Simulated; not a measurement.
# Zn2O2CaAs2, r2SCAN: a self-consistent calculation at fixed positions

Program: an electronic-structure code (development build), plane waves with its own PAW datasets. The cell is a known structure type with other elements put in, then strained and with its atoms displaced. It was generated, and needn't be a real material.

## Input

Lengths are in Å, energies in eV and positions fractional. Keys for the starting density, mixing and convergence are left out.

```yaml
crystal:
  lattice:
    - [2.573419, 4.681465, -0.091082]
    - [-2.913475, 4.877797, -0.14557]
    - [0.08068, -0.202308, 7.54955]
  atoms:
    - { symbol: Zn, position: [0.66094, 0.663854, 0.697533] }
    - { symbol: Zn, position: [0.319652, 0.348151, 0.295822] }
    - { symbol: O, position: [0.6523, 0.668324, 0.448761] }
    - { symbol: O, position: [0.297655, 0.342601, 0.546743] }
    - { symbol: Ca, position: [0.973508, 0.019453, 0.983255] }
    - { symbol: As, position: [0.674178, 0.674737, 0.258808] }
    - { symbol: As, position: [0.300781, 0.346467, 0.744105] }
kpoints:
  mp_grid: { grid: [4, 4, 3], shift: [0.0, 0.0, 0.0] }
magnetization:
  spin_polarized: false
scf:
  occupations: { method: fermi_dirac }
  lower_state_search: "off"
hamiltonian:
  pseudopotentials: { kind: paw }
  xc: r2scan
basis:
  ecutwfc: 500
```

## Result

- Free energy: -19333.2511 eV per cell, -2761.8930 eV per atom (its zero depends on the PAW datasets)
- Energy extrapolated to zero smearing: -19333.1998 eV per cell
- Valence electrons: 76
- k-points at the start of the run: 26
- Spin: not polarised

Electrons near each atom are the smooth valence density's integral over a sphere (radii in Å: Zn 1.40, O 0.95, Ca 1.40, As 1.40). The spheres may overlap, only waves up to 11 Å⁻¹ are summed, and the values aren't ionic charges.

| Atom | Electrons |
|---|---|
| Zn 1 | 11.16 |
| Zn 2 | 11.12 |
| O 3 | 6.20 |
| O 4 | 6.09 |
| Ca 5 | 8.17 |
| As 6 | 15.60 |
| As 7 | 15.38 |

Long-wave Fourier components of the smooth valence density, as its integral over the cell times exp(-iG·r), in electrons:

| h k l | d, Å | Re | Im |
|---|---|---|---|
| 0 0 1 | 7.541 | -10.3 | 0.63 |
| 0 1 0 | 4.899 | -22.4 | 0.55 |
| 1 1 0 | 4.766 | -22.9 | -0.76 |
| 1 0 0 | 4.610 | -16.7 | -0.91 |
| 0 1 -1 | 4.190 | 8.07 | -1.61 |
| 1 1 -1 | 4.124 | 20.7 | 0.82 |
| 0 1 1 | 4.032 | 22.7 | -1.62 |
| 1 0 -1 | 3.950 | 5.85 | -0.42 |
| 1 1 1 | 3.940 | 9.83 | 2.12 |
| 1 0 1 | 3.917 | 21.7 | 3.41 |
| 0 0 2 | 3.771 | -23.5 | 1.38 |
| 0 1 -2 | 3.051 | 17.2 | -2.43 |
| 1 1 -2 | 3.033 | 22.8 | -1.72 |
| 1 0 -2 | 2.932 | 14.0 | 0.74 |

This state isn't known to be the ground state.
